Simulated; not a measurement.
# Fe2Ga16Tm3Y, a composed functional: a self-consistent calculation at fixed positions

Program: an electronic-structure code (development build), plane waves with its own PAW datasets. The cell is a crystal's, with a point defect. It was generated, and needn't be a real material.

## Input

Lengths are in Å, energies in eV and positions fractional. Keys for the starting density, mixing and convergence are left out.

```yaml
crystal:
  lattice:
    - [8.390444, -0.273697, -0.043003]
    - [-0.136848, 4.279533, 0.014999]
    - [4.138916, -0.09757, 11.102413]
  atoms:
    - { symbol: Fe, position: [0.010345, 0.010792, 0.002882] }
    - { symbol: Fe, position: [0.492435, 0.012112, 0.99922] }
    - { symbol: Ga, position: [0.458169, 0.533671, 0.115363] }
    - { symbol: Ga, position: [0.939463, 0.464301, 0.092951] }
    - { symbol: Ga, position: [0.169704, 0.951267, 0.11902] }
    - { symbol: Ga, position: [0.67007, 0.975366, 0.102287] }
    - { symbol: Ga, position: [0.080172, 0.4388, 0.863396] }
    - { symbol: Ga, position: [0.552335, 0.422999, 0.895234] }
    - { symbol: Ga, position: [0.29426, 0.999166, 0.888964] }
    - { symbol: Ga, position: [0.822019, 0.942975, 0.895678] }
    - { symbol: Ga, position: [0.141486, 0.520172, 0.274574] }
    - { symbol: Ga, position: [0.622544, 0.504754, 0.310828] }
    - { symbol: Ga, position: [0.373322, 0.516271, 0.712965] }
    - { symbol: Ga, position: [0.901641, 0.499898, 0.739157] }
    - { symbol: Tm, position: [0.345369, 0.954833, 0.332867] }
    - { symbol: Tm, position: [0.844461, 0.938688, 0.303038] }
    - { symbol: "Y", position: [0.187757, 0.988875, 0.68037] }
    - { symbol: Tm, position: [0.648188, 0.037321, 0.700774] }
    - { symbol: Ga, position: [0.238956, 0.481761, 0.499618] }
    - { symbol: Ga, position: [0.767561, 0.520053, 0.491046] }
    - { symbol: Ga, position: [0.977853, 0.064514, 0.511062] }
    - { symbol: Ga, position: [0.522294, 0.066307, 0.507803] }
kpoints:
  mp_grid: { grid: [3, 4, 2], shift: [0.5, 0.5, 0.0] }
magnetization:
  spin_polarized: false
scf:
  occupations: { method: gaussian, width: 0.057 }
  lower_state_search: "off"
hamiltonian:
  pseudopotentials: { kind: paw }
  xc: { exchange: { rpw86: 0.77, rpbe: 0.23 }, correlation: lyp }
basis:
  ecutwfc: 420
```

## Result

- Free energy: -112676.9888 eV per cell, -5121.6813 eV per atom (its zero depends on the PAW datasets)
- Energy extrapolated to zero smearing: -112676.9548 eV per cell
- Valence electrons: 320
- k-points at the start of the run: 12
- Spin: not polarised

Electrons near each atom are the smooth valence density's integral over a sphere (radii in Å: Fe 1.40, Ga 1.40, Tm 1.40, Y 1.40). The spheres may overlap, only waves up to 11 Å⁻¹ are summed, and the values aren't ionic charges.

| Atom | Electrons |
|---|---|
| Fe 1 | 16.30 |
| Fe 2 | 16.29 |
| Ga 3 | 12.26 |
| Ga 4 | 12.27 |
| Ga 5 | 12.30 |
| Ga 6 | 12.36 |
| Ga 7 | 12.37 |
| Ga 8 | 12.42 |
| Ga 9 | 12.33 |
| Ga 10 | 12.27 |
| Ga 11 | 12.10 |
| Ga 12 | 12.13 |
| Ga 13 | 12.20 |
| Ga 14 | 12.12 |
| Tm 15 | 21.04 |
| Tm 16 | 21.11 |
| Y 17 | 9.12 |
| Tm 18 | 21.02 |
| Ga 19 | 12.08 |
| Ga 20 | 12.03 |
| Ga 21 | 11.99 |
| Ga 22 | 12.08 |

Long-wave Fourier components of the smooth valence density, as its integral over the cell times exp(-iG·r), in electrons:

| h k l | d, Å | Re | Im |
|---|---|---|---|
| 0 0 1 | 11.123 | 18.1 | -6.94 |
| 1 0 0 | 7.865 | -6.07 | 6.01 |
| 1 0 1 | 7.814 | 1.35 | -7.14 |
| 1 0 -1 | 5.580 | 9.35 | 1.87 |
| 0 0 2 | 5.562 | 1.89 | 15.0 |
| 1 0 2 | 5.526 | 6.01 | -0.53 |
| 0 1 0 | 4.273 | 44.7 | 0.38 |
| 2 0 1 | 4.189 | 50.0 | -3.27 |
| 0 1 1 | 3.997 | 38.2 | -6.03 |
| 0 1 -1 | 3.980 | -6.87 | 9.55 |
| 1 0 -2 | 3.946 | -2.50 | -3.96 |
| 2 0 0 | 3.933 | 7.57 | 4.79 |
| 1 0 3 | 3.913 | -10.7 | 13.8 |
| 2 0 2 | 3.907 | 13.9 | -17.0 |

This state isn't known to be the ground state.
